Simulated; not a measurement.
# Fe4Ce2, PBE: a self-consistent calculation at fixed positions

Program: an electronic-structure code (development build), plane waves with its own PAW datasets. The cell matches entry 1540986 of the Crystallography Open Database, at 0.996 times its volume per atom.

## Input

Lengths are in Å, energies in eV and positions fractional. Keys for the starting density, mixing and convergence are left out.

```yaml
crystal:
  lattice:
    - [0.0, 3.6548252, 3.6548252]
    - [3.6548252, 0.0, 3.6548252]
    - [3.6548252, 3.6548252, 0.0]
  atoms:
    - { symbol: Fe, position: [0.625, 0.625, 0.625] }
    - { symbol: Fe, position: [0.125, 0.625, 0.625] }
    - { symbol: Fe, position: [0.625, 0.625, 0.125] }
    - { symbol: Fe, position: [0.625, 0.125, 0.625] }
    - { symbol: Ce, position: [0.0, 0.0, 0.0] }
    - { symbol: Ce, position: [0.25, 0.25, 0.25] }
kpoints:
  mp_grid: { grid: [4, 4, 4], shift: [0.0, 0.0, 0.0] }
magnetization:
  spin_polarized: true
scf:
  occupations: { method: cold, width: 0.0509 }
hamiltonian:
  pseudopotentials: { kind: paw }
  xc: pbe
basis:
  ecutwfc: 420
```

## Result

- Free energy: -31073.5413 eV per cell, -5178.9236 eV per atom (its zero depends on the PAW datasets)
- Energy extrapolated to zero smearing: -31073.5448 eV per cell
- Valence electrons: 88
- k-points at the start of the run: 8
- Spin: collinear
- Total spin moment of the cell: about 5.4 μB

Electrons near each atom are the smooth valence density's integral over a sphere (radii in Å: Fe 1.40, Ce 1.40). The spheres may overlap, only waves up to 11 Å⁻¹ are summed, and the values aren't ionic charges. The spin moments are the program's own, from other spheres that don't overlap.

| Atom | Electrons | Spin moment, μB |
|---|---|---|
| Fe 1 | 15.77 | 2.07 |
| Fe 2 | 15.77 | 2.07 |
| Fe 3 | 15.77 | 2.07 |
| Fe 4 | 15.77 | 2.07 |
| Ce 5 | 9.61 | -0.99 |
| Ce 6 | 9.61 | -0.99 |

Long-wave Fourier components of the smooth valence density, as its integral over the cell times exp(-iG·r), in electrons:

| h k l | d, Å | Re | Im |
|---|---|---|---|
| 0 0 1 | 4.220 | -11.7 | 11.7 |
| 0 1 0 | 4.220 | -11.7 | 11.7 |
| 1 0 0 | 4.220 | -11.7 | 11.7 |
| 1 1 1 | 4.220 | -11.7 | -11.7 |
| 0 1 -1 | 2.584 | 6.75 | 0.00 |
| 1 0 -1 | 2.584 | 6.75 | 0.00 |
| 1 1 2 | 2.584 | 6.75 | 0.00 |
| 1 2 1 | 2.584 | 6.75 | 0.00 |
| 1 -1 0 | 2.584 | 6.75 | 0.00 |
| 2 1 1 | 2.584 | 6.75 | 0.00 |
| 0 1 2 | 2.204 | 15.1 | 15.1 |
| 0 2 1 | 2.204 | 15.1 | 15.1 |
| 1 0 2 | 2.204 | 15.1 | 15.1 |
| 1 1 -1 | 2.204 | 15.1 | -15.1 |

This state isn't known to be the ground state. An open f shell has many self-consistent states, and a run often ends in a higher one.
